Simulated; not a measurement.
# Yb6Tl2Pb2, a composed functional: a self-consistent calculation at fixed positions

Program: an electronic-structure code (development build), plane waves with its own PAW datasets. The cell is a known structure type with other elements put in, then strained and with its atoms displaced. It was generated, and needn't be a real material.

## Input

Lengths are in Å, energies in eV and positions fractional. Keys for the starting density, mixing and convergence are left out.

```yaml
crystal:
  lattice:
    - [4.181944, 0.054529, 0.040085]
    - [2.003224, -6.737343, -0.032423]
    - [-0.102765, -0.083585, -10.41461]
  atoms:
    - { symbol: Yb, position: [0.893521, 0.157448, 0.733845] }
    - { symbol: Yb, position: [0.063821, 0.860585, 0.25963] }
    - { symbol: Tl, position: [0.290361, 0.50516, 0.74978] }
    - { symbol: Tl, position: [0.727836, 0.529538, 0.270678] }
    - { symbol: Yb, position: [0.646005, 0.727146, 0.943046] }
    - { symbol: Yb, position: [0.337631, 0.308116, 0.441345] }
    - { symbol: Yb, position: [0.380997, 0.278784, 0.044067] }
    - { symbol: Yb, position: [0.621811, 0.710498, 0.543682] }
    - { symbol: Pb, position: [0.937923, 0.023584, 0.994421] }
    - { symbol: Pb, position: [0.982789, 0.99166, 0.515683] }
kpoints:
  mp_grid: { grid: [5, 3, 2], shift: [0.0, 0.0, 0.0] }
magnetization:
  spin_polarized: false
scf:
  occupations: { method: fermi_dirac }
  lower_state_search: "off"
hamiltonian:
  pseudopotentials: { kind: paw }
  xc: { exchange: { rpbe: 0.4, slater: 0.6 }, correlation: pbe }
basis:
  ecutwfc: 420
```

## Result

- Free energy: -127433.4658 eV per cell, -12743.3466 eV per atom (its zero depends on the PAW datasets)
- Energy extrapolated to zero smearing: -127433.1138 eV per cell
- Valence electrons: 198
- k-points at the start of the run: 16
- Spin: not polarised

Electrons near each atom are the smooth valence density's integral over a sphere (radii in Å: Yb 1.40, Tl 1.40, Pb 1.40). The spheres may overlap, only waves up to 11 Å⁻¹ are summed, and the values aren't ionic charges.

| Atom | Electrons |
|---|---|
| Yb 1 | 22.18 |
| Yb 2 | 22.06 |
| Tl 3 | 11.39 |
| Tl 4 | 11.42 |
| Yb 5 | 22.03 |
| Yb 6 | 22.01 |
| Yb 7 | 22.11 |
| Yb 8 | 22.10 |
| Pb 9 | 12.50 |
| Pb 10 | 12.51 |

Long-wave Fourier components of the smooth valence density, as its integral over the cell times exp(-iG·r), in electrons:

| h k l | d, Å | Re | Im |
|---|---|---|---|
| 0 0 1 | 10.412 | -5.21 | 1.52 |
| 0 1 0 | 6.762 | 7.59 | 0.73 |
| 0 1 1 | 5.712 | 14.7 | -2.87 |
| 0 1 -1 | 5.632 | -4.85 | -4.12 |
| 0 0 2 | 5.206 | 27.2 | 5.34 |
| 0 1 2 | 4.156 | -4.96 | -7.32 |
| 0 1 -2 | 4.095 | 6.64 | 5.36 |
| 1 0 0 | 4.023 | -1.48 | 8.53 |
| 1 1 0 | 3.965 | 11.6 | 7.18 |
| 1 0 -1 | 3.782 | 15.1 | 7.46 |
| 1 0 1 | 3.724 | -24.3 | 2.04 |
| 1 1 -1 | 3.723 | -20.9 | 1.49 |
| 1 1 1 | 3.689 | 10.6 | 11.1 |
| 0 0 3 | 3.471 | 12.3 | 3.04 |

This state isn't known to be the ground state.
